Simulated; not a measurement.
# Ca4C6Li2H2Cl16Os4, r2SCAN: a self-consistent calculation at fixed positions

Program: an electronic-structure code (development build), plane waves with its own PAW datasets. The cell is a stack of two films. It was generated, and needn't be a real material.

## Input

Lengths are in Å, energies in eV and positions fractional. Keys for the starting density, mixing and convergence are left out.

```yaml
crystal:
  lattice:
    - [6.197565, -0.078405, 0.081039]
    - [0.223027, -6.628526, 0.057036]
    - [0.202698, -0.12789, 15.528428]
  atoms:
    - { symbol: Ca, position: [0.449537, 0.811261, 0.195426] }
    - { symbol: Ca, position: [0.94909, 0.944271, 0.196695] }
    - { symbol: Ca, position: [0.112444, 0.452322, 0.190028] }
    - { symbol: Ca, position: [0.586047, 0.330917, 0.199745] }
    - { symbol: C, position: [0.90932, 0.264411, 0.071597] }
    - { symbol: C, position: [0.405888, 0.493547, 0.060557] }
    - { symbol: C, position: [0.640055, 0.003026, 0.066233] }
    - { symbol: C, position: [0.133578, 0.777685, 0.063739] }
    - { symbol: C, position: [0.278764, 0.637311, 0.065697] }
    - { symbol: C, position: [0.764152, 0.134434, 0.068004] }
    - { symbol: Li, position: [0.774245, 0.631537, 0.064837] }
    - { symbol: Li, position: [0.271813, 0.134961, 0.06054] }
    - { symbol: H, position: [0.760664, 0.628229, 0.196508] }
    - { symbol: H, position: [0.283821, 0.128634, 0.193219] }
    - { symbol: Cl, position: [0.417062, 0.987537, 0.304502] }
    - { symbol: Cl, position: [0.3996, 0.248059, 0.483277] }
    - { symbol: Cl, position: [0.380946, 0.551329, 0.658388] }
    - { symbol: Cl, position: [0.369444, 0.827255, 0.829036] }
    - { symbol: Cl, position: [0.011638, 0.715195, 0.376563] }
    - { symbol: Cl, position: [0.00659, 0.985568, 0.551856] }
    - { symbol: Cl, position: [0.996952, 0.263245, 0.723643] }
    - { symbol: Cl, position: [0.988094, 0.551794, 0.893736] }
    - { symbol: Os, position: [0.206863, 0.995582, 0.429526] }
    - { symbol: Os, position: [0.19355, 0.263444, 0.599871] }
    - { symbol: Os, position: [0.167514, 0.541485, 0.774504] }
    - { symbol: Os, position: [0.17155, 0.820387, 0.954441] }
    - { symbol: Cl, position: [0.498677, 0.489046, 0.308803] }
    - { symbol: Cl, position: [0.496531, 0.763488, 0.476142] }
    - { symbol: Cl, position: [0.47589, 0.059014, 0.653205] }
    - { symbol: Cl, position: [0.45126, 0.349, 0.830918] }
    - { symbol: Cl, position: [0.924361, 0.1854, 0.376794] }
    - { symbol: Cl, position: [0.908161, 0.478503, 0.553429] }
    - { symbol: Cl, position: [0.881714, 0.749335, 0.730399] }
    - { symbol: Cl, position: [0.878113, 0.031524, 0.902195] }
kpoints:
  mp_grid: { grid: [3, 3, 2], shift: [0.5, 0.0, 0.5] }
magnetization:
  spin_polarized: false
scf:
  occupations: { method: fermi_dirac }
  lower_state_search: "off"
hamiltonian:
  pseudopotentials: { kind: paw }
  xc: r2scan
basis:
  ecutwfc: 500
```

## Result

- Free energy: -72168.6639 eV per cell, -2122.6078 eV per atom (its zero depends on the PAW datasets)
- Energy extrapolated to zero smearing: -72168.2740 eV per cell
- Valence electrons: 248
- k-points at the start of the run: 9
- Spin: not polarised

Electrons near each atom are the smooth valence density's integral over a sphere (radii in Å: Ca 1.40, C 1.06, Li 1.40, H 0.66, Cl 1.28, Os 1.40). The spheres may overlap, only waves up to 11 Å⁻¹ are summed, and the values aren't ionic charges.

| Atom | Electrons |
|---|---|
| Ca 1 | 9.04 |
| Ca 2 | 8.48 |
| Ca 3 | 8.49 |
| Ca 4 | 9.05 |
| C 5 | 4.14 |
| C 6 | 4.29 |
| C 7 | 4.35 |
| C 8 | 4.84 |
| C 9 | 5.19 |
| C 10 | 5.07 |
| Li 11 | 2.59 |
| Li 12 | 2.71 |
| H 13 | 0.68 |
| H 14 | 0.67 |
| Cl 15 | 6.59 |
| Cl 16 | 6.48 |
| Cl 17 | 6.36 |
| Cl 18 | 6.30 |
| Cl 19 | 6.21 |
| Cl 20 | 6.36 |
| Cl 21 | 6.39 |
| Cl 22 | 6.48 |
| Os 23 | 15.08 |
| Os 24 | 15.07 |
| Os 25 | 15.23 |
| Os 26 | 15.32 |
| Cl 27 | 6.47 |
| Cl 28 | 6.19 |
| Cl 29 | 6.22 |
| Cl 30 | 6.25 |
| Cl 31 | 6.30 |
| Cl 32 | 6.21 |
| Cl 33 | 6.24 |
| Cl 34 | 6.16 |

Long-wave Fourier components of the smooth valence density, as its integral over the cell times exp(-iG·r), in electrons:

| h k l | d, Å | Re | Im |
|---|---|---|---|
| 0 0 1 | 15.523 | -1.87 | -2.29 |
| 0 0 2 | 7.761 | -4.95 | -10.3 |
| 0 1 0 | 6.625 | 5.09 | 4.31 |
| 1 0 0 | 6.190 | 21.2 | -54.5 |
| 0 1 1 | 6.129 | -7.60 | 4.61 |
| 0 1 -1 | 6.058 | -10.8 | 43.3 |
| 1 0 1 | 5.801 | 19.8 | 28.2 |
| 1 0 -1 | 5.700 | -12.5 | -6.04 |
| 0 0 3 | 5.174 | -14.9 | -4.66 |
| 0 1 2 | 5.079 | 4.71 | 12.7 |
| 0 1 -2 | 4.999 | 48.6 | -9.50 |
| 1 0 2 | 4.901 | 18.1 | -0.78 |
| 1 0 -2 | 4.780 | 4.92 | -12.4 |
| 1 1 0 | 4.630 | 10.9 | 5.46 |

This state isn't known to be the ground state.
